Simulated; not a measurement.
# Br6Cr2Cs2Pt, PBE: a self-consistent calculation at fixed positions

Program: an electronic-structure code (development build), plane waves with its own PAW datasets. The cell is a crystal's, with a point defect. It was generated, and needn't be a real material.

## Input

Lengths are in Å, energies in eV and positions fractional. Keys for the starting density, mixing and convergence are left out.

```yaml
crystal:
  lattice:
    - [3.929827, 6.833521, 0.019135]
    - [-3.696257, 6.698669, -0.017237]
    - [0.031186, 0.00094, 6.54857]
  atoms:
    - { symbol: Br, position: [0.183776, 0.661746, 0.256901] }
    - { symbol: Br, position: [0.315274, 0.836219, 0.767771] }
    - { symbol: Br, position: [0.15985, 0.153458, 0.282458] }
    - { symbol: Br, position: [0.836632, 0.319347, 0.776874] }
    - { symbol: Br, position: [0.653323, 0.177373, 0.279199] }
    - { symbol: Br, position: [0.846303, 0.827567, 0.769241] }
    - { symbol: Cr, position: [0.990453, 0.004706, 0.003904] }
    - { symbol: Cr, position: [0.985797, 0.018477, 0.486926] }
    - { symbol: Cs, position: [0.328039, 0.33715, 0.756208] }
    - { symbol: Cs, position: [0.682119, 0.660098, 0.249066] }
    - { symbol: Pt, position: [0.615122, 0.628012, 0.782994] }
kpoints:
  mp_grid: { grid: [3, 3, 3], shift: [0.0, 0.5, 0.5] }
magnetization:
  spin_polarized: false
scf:
  occupations: { method: fermi_dirac }
  lower_state_search: "off"
hamiltonian:
  pseudopotentials: { kind: paw }
  xc: pbe
basis:
  ecutwfc: 420
```

## Result

- Free energy: -47321.4670 eV per cell, -4301.9515 eV per atom (its zero depends on the PAW datasets)
- Energy extrapolated to zero smearing: -47321.2105 eV per cell
- Valence electrons: 106
- k-points at the start of the run: 14
- Spin: not polarised

Electrons near each atom are the smooth valence density's integral over a sphere (radii in Å: Br 1.40, Cr 1.40, Cs 1.40, Pt 1.40). The spheres may overlap, only waves up to 11 Å⁻¹ are summed, and the values aren't ionic charges.

| Atom | Electrons |
|---|---|
| Br 1 | 6.05 |
| Br 2 | 6.73 |
| Br 3 | 6.09 |
| Br 4 | 6.69 |
| Br 5 | 6.05 |
| Br 6 | 6.06 |
| Cr 7 | 12.91 |
| Cr 8 | 12.93 |
| Cs 9 | 6.68 |
| Cs 10 | 6.70 |
| Pt 11 | 17.72 |

Long-wave Fourier components of the smooth valence density, as its integral over the cell times exp(-iG·r), in electrons:

| h k l | d, Å | Re | Im |
|---|---|---|---|
| 1 1 0 | 6.763 | 26.7 | -15.8 |
| 1 0 0 | 6.742 | 13.3 | 11.8 |
| 0 0 1 | 6.548 | 3.47 | 14.3 |
| 0 1 0 | 6.543 | 12.8 | 9.57 |
| 1 0 1 | 4.717 | -9.57 | -8.22 |
| 1 1 1 | 4.705 | 12.6 | -3.25 |
| 1 1 -1 | 4.704 | -11.9 | -2.37 |
| 1 0 -1 | 4.678 | 5.85 | 13.1 |
| 0 1 -1 | 4.648 | 6.51 | 15.1 |
| 0 1 1 | 4.610 | -11.9 | -5.75 |
| 2 1 0 | 3.941 | 30.6 | 9.47 |
| 1 2 0 | 3.822 | 30.9 | 6.66 |
| 1 -1 0 | 3.811 | 34.9 | 3.09 |
| 2 1 1 | 3.384 | -8.57 | 8.75 |

This state isn't known to be the ground state.
